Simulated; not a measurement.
# Ho2Cl2O4H4, PBE: a self-consistent calculation at fixed positions

Program: an electronic-structure code (development build), plane waves with its own PAW datasets. The cell matches entry 4315695 of the Crystallography Open Database, at 1.003 times its volume per atom.

## Input

Lengths are in Å, energies in eV and positions fractional. Keys for the starting density, mixing and convergence are left out.

```yaml
crystal:
  lattice:
    - [6.218872, 0.0, 0.0]
    - [0.0, 3.62559, 0.0]
    - [-1.941668, 0.0, 6.33076]
  atoms:
    - { symbol: Ho, position: [0.28667, 0.25, 0.11399] }
    - { symbol: Ho, position: [0.71333, 0.75, 0.88601] }
    - { symbol: Cl, position: [0.233, 0.75, 0.4283] }
    - { symbol: Cl, position: [0.767, 0.25, 0.5717] }
    - { symbol: O, position: [0.1046, 0.75, 0.9101] }
    - { symbol: O, position: [0.8954, 0.25, 0.0899] }
    - { symbol: H, position: [0.1276, 0.75, 0.7698] }
    - { symbol: H, position: [0.8724, 0.25, 0.2302] }
    - { symbol: O, position: [0.5498, 0.75, 0.163] }
    - { symbol: O, position: [0.4502, 0.25, 0.837] }
    - { symbol: H, position: [0.6611, 0.75, 0.303] }
    - { symbol: H, position: [0.3389, 0.25, 0.697] }
kpoints:
  mp_grid: { grid: [3, 5, 3], shift: [0.5, 0.5, 0.5] }
magnetization:
  spin_polarized: false
scf:
  occupations: { method: fermi_dirac }
  lower_state_search: "off"
hamiltonian:
  pseudopotentials: { kind: paw }
  xc: pbe
basis:
  ecutwfc: 420
```

## Result

- Free energy: -27138.4981 eV per cell, -2261.5415 eV per atom (its zero depends on the PAW datasets)
- Energy extrapolated to zero smearing: -27137.7615 eV per cell
- Valence electrons: 84
- k-points at the start of the run: 15
- Spin: not polarised

Electrons near each atom are the smooth valence density's integral over a sphere (radii in Å: Ho 1.40, Cl 1.28, O 0.95, H 0.66). The spheres may overlap, only waves up to 11 Å⁻¹ are summed, and the values aren't ionic charges.

| Atom | Electrons |
|---|---|
| Ho 1 | 18.86 |
| Ho 2 | 18.86 |
| Cl 3 | 6.24 |
| Cl 4 | 6.24 |
| O 5 | 5.86 |
| O 6 | 5.86 |
| H 7 | 1.02 |
| H 8 | 1.02 |
| O 9 | 5.85 |
| O 10 | 5.85 |
| H 11 | 1.02 |
| H 12 | 1.02 |

Long-wave Fourier components of the smooth valence density, as its integral over the cell times exp(-iG·r), in electrons:

| h k l | d, Å | Re | Im |
|---|---|---|---|
| 0 0 1 | 6.331 | 32.2 | 0.00 |
| 1 0 0 | 5.946 | -8.57 | 0.00 |
| 1 0 -1 | 5.153 | 13.6 | 0.00 |
| 1 0 1 | 3.812 | -20.1 | 0.00 |
| 1 0 -2 | 3.212 | 20.3 | 0.00 |
| 0 0 2 | 3.165 | 6.46 | 0.00 |
| 0 1 1 | 3.146 | -12.0 | 0.00 |
| 0 1 -1 | 3.146 | 12.0 | 0.00 |
| 1 1 0 | 3.095 | -16.8 | 0.00 |
| 1 -1 0 | 3.095 | 16.8 | 0.00 |
| 2 0 -1 | 3.058 | -13.7 | 0.00 |
| 2 0 0 | 2.973 | -21.7 | 0.00 |
| 1 1 -1 | 2.965 | -14.3 | 0.00 |
| 1 -1 -1 | 2.965 | 14.3 | 0.00 |

This state isn't known to be the ground state.
